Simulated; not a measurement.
# Ge2Ni2Y, a composed functional: a self-consistent calculation at fixed positions

Program: an electronic-structure code (development build), plane waves with its own PAW datasets. The cell is a known structure type with other elements put in, then strained and with its atoms displaced. It was generated, and needn't be a real material.

## Input

Lengths are in Å, energies in eV and positions fractional. Keys for the starting density, mixing and convergence are left out.

```yaml
crystal:
  lattice:
    - [0.023988, 4.072038, -0.017474]
    - [4.049807, 0.023988, -0.010728]
    - [2.049837, 2.069088, -4.960857]
  atoms:
    - { symbol: Ge, position: [0.368157, 0.364873, 0.257924] }
    - { symbol: Ge, position: [0.628858, 0.623624, 0.734527] }
    - { symbol: Ni, position: [0.738263, 0.208271, 0.503043] }
    - { symbol: Ni, position: [0.284122, 0.729049, 0.48597] }
    - { symbol: "Y", position: [0.000296, 0.950398, 0.015583] }
kpoints:
  mp_grid: { grid: [5, 5, 4], shift: [0.0, 0.5, 0.0] }
magnetization:
  spin_polarized: false
scf:
  occupations: { method: fermi_dirac }
  lower_state_search: "off"
hamiltonian:
  pseudopotentials: { kind: paw }
  xc: { exchange: { rpbe: 0.35, rpw86: 0.65 }, correlation: pbe }
basis:
  ecutwfc: 420
```

## Result

- Free energy: -24232.1397 eV per cell, -4846.4279 eV per atom (its zero depends on the PAW datasets)
- Energy extrapolated to zero smearing: -24232.0847 eV per cell
- Valence electrons: 75
- k-points at the start of the run: 51
- Spin: not polarised

Electrons near each atom are the smooth valence density's integral over a sphere (radii in Å: Ge 1.40, Ni 1.38, Y 1.40). The spheres may overlap, only waves up to 11 Å⁻¹ are summed, and the values aren't ionic charges.

| Atom | Electrons |
|---|---|
| Ge 1 | 13.34 |
| Ge 2 | 13.35 |
| Ni 3 | 17.89 |
| Ni 4 | 17.90 |
| Y 5 | 8.87 |

Long-wave Fourier components of the smooth valence density, as its integral over the cell times exp(-iG·r), in electrons:

| h k l | d, Å | Re | Im |
|---|---|---|---|
| 0 0 1 | 4.947 | -26.0 | -1.95 |
| 1 0 1 | 3.777 | -5.48 | -1.25 |
| 0 1 1 | 3.755 | -8.53 | 0.45 |
| 1 0 0 | 3.754 | -12.6 | 0.15 |
| 0 1 0 | 3.741 | -6.74 | 1.86 |
| 1 1 1 | 2.888 | -2.39 | -1.90 |
| 1 -1 0 | 2.854 | -2.17 | 5.03 |
| 1 0 2 | 2.573 | 17.0 | -0.06 |
| 0 1 2 | 2.564 | 17.0 | 1.36 |
| 1 0 -1 | 2.552 | 22.7 | -0.30 |
| 0 1 -1 | 2.551 | 14.5 | 1.37 |
| 1 1 2 | 2.505 | 26.7 | 5.11 |
| 1 1 0 | 2.484 | 26.6 | 4.23 |
| 1 -1 1 | 2.475 | 26.4 | -7.28 |

This state isn't known to be the ground state.
